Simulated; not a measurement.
# Cu7Cd2Yb2, a composed functional: a self-consistent calculation at fixed positions

Program: an electronic-structure code (development build), plane waves with its own PAW datasets. The cell is a crystal's, with a point defect. It was generated, and needn't be a real material.

## Input

Lengths are in Å, energies in eV and positions fractional. Keys for the starting density, mixing and convergence are left out.

```yaml
crystal:
  lattice:
    - [-3.42347, 7.162488, 3.41378]
    - [3.559027, 0.034753, 3.479832]
    - [3.521855, 3.594474, 0.071925]
  atoms:
    - { symbol: Cu, position: [0.189438, 0.575542, 0.358032] }
    - { symbol: Cu, position: [0.672772, 0.073477, 0.3578] }
    - { symbol: Cu, position: [0.437323, 0.806925, 0.376344] }
    - { symbol: Cu, position: [0.203155, 0.553343, 0.865367] }
    - { symbol: Cu, position: [0.689351, 0.078954, 0.855571] }
    - { symbol: Cu, position: [0.184909, 0.028153, 0.394432] }
    - { symbol: Cu, position: [0.680777, 0.551785, 0.344165] }
    - { symbol: Cd, position: [0.999511, 0.013238, 0.973018] }
    - { symbol: Cd, position: [0.512116, 0.490701, 0.986396] }
    - { symbol: Yb, position: [0.373722, 0.120347, 0.745927] }
    - { symbol: Yb, position: [0.876138, 0.641671, 0.754715] }
kpoints:
  mp_grid: { grid: [3, 4, 5], shift: [0.5, 0.0, 0.0] }
magnetization:
  spin_polarized: false
scf:
  occupations: { method: cold, width: 0.2774 }
  lower_state_search: standard
hamiltonian:
  pseudopotentials: { kind: paw }
  xc: { exchange: r2scan, correlation: pbesol }
basis:
  ecutwfc: 500
```

## Result

- Free energy: -90640.3436 eV per cell, -8240.0312 eV per atom (its zero depends on the PAW datasets)
- Energy extrapolated to zero smearing: -90640.5251 eV per cell
- Valence electrons: 221
- k-points at the start of the run: 31
- Spin: not polarised

Electrons near each atom are the smooth valence density's integral over a sphere (radii in Å: Cu 1.40, Cd 1.40, Yb 1.40). The spheres may overlap, only waves up to 11 Å⁻¹ are summed, and the values aren't ionic charges.

| Atom | Electrons |
|---|---|
| Cu 1 | 18.76 |
| Cu 2 | 18.86 |
| Cu 3 | 18.95 |
| Cu 4 | 18.80 |
| Cu 5 | 18.78 |
| Cu 6 | 18.81 |
| Cu 7 | 18.83 |
| Cd 8 | 18.83 |
| Cd 9 | 18.87 |
| Yb 10 | 22.15 |
| Yb 11 | 22.16 |

Long-wave Fourier components of the smooth valence density, as its integral over the cell times exp(-iG·r), in electrons:

| h k l | d, Å | Re | Im |
|---|---|---|---|
| 1 0 0 | 8.012 | -20.2 | -7.26 |
| 0 1 1 | 4.277 | 3.68 | -12.6 |
| 1 0 1 | 4.275 | 8.56 | 23.5 |
| 0 1 0 | 4.175 | 7.26 | 15.0 |
| 1 1 1 | 4.112 | -7.64 | -5.06 |
| 1 -1 0 | 4.059 | -5.62 | -8.45 |
| 2 0 0 | 4.006 | -25.0 | -22.0 |
| 0 0 1 | 3.999 | -1.73 | 6.68 |
| 2 0 1 | 3.579 | -15.8 | 16.1 |
| 1 -1 -1 | 3.505 | 1.94 | 8.86 |
| 1 1 0 | 3.426 | 3.33 | 15.6 |
| 2 1 1 | 3.249 | 12.3 | -6.52 |
| 2 -1 0 | 3.242 | 19.8 | -2.32 |
| 1 0 -1 | 3.139 | 11.3 | -3.91 |

This state isn't known to be the ground state.
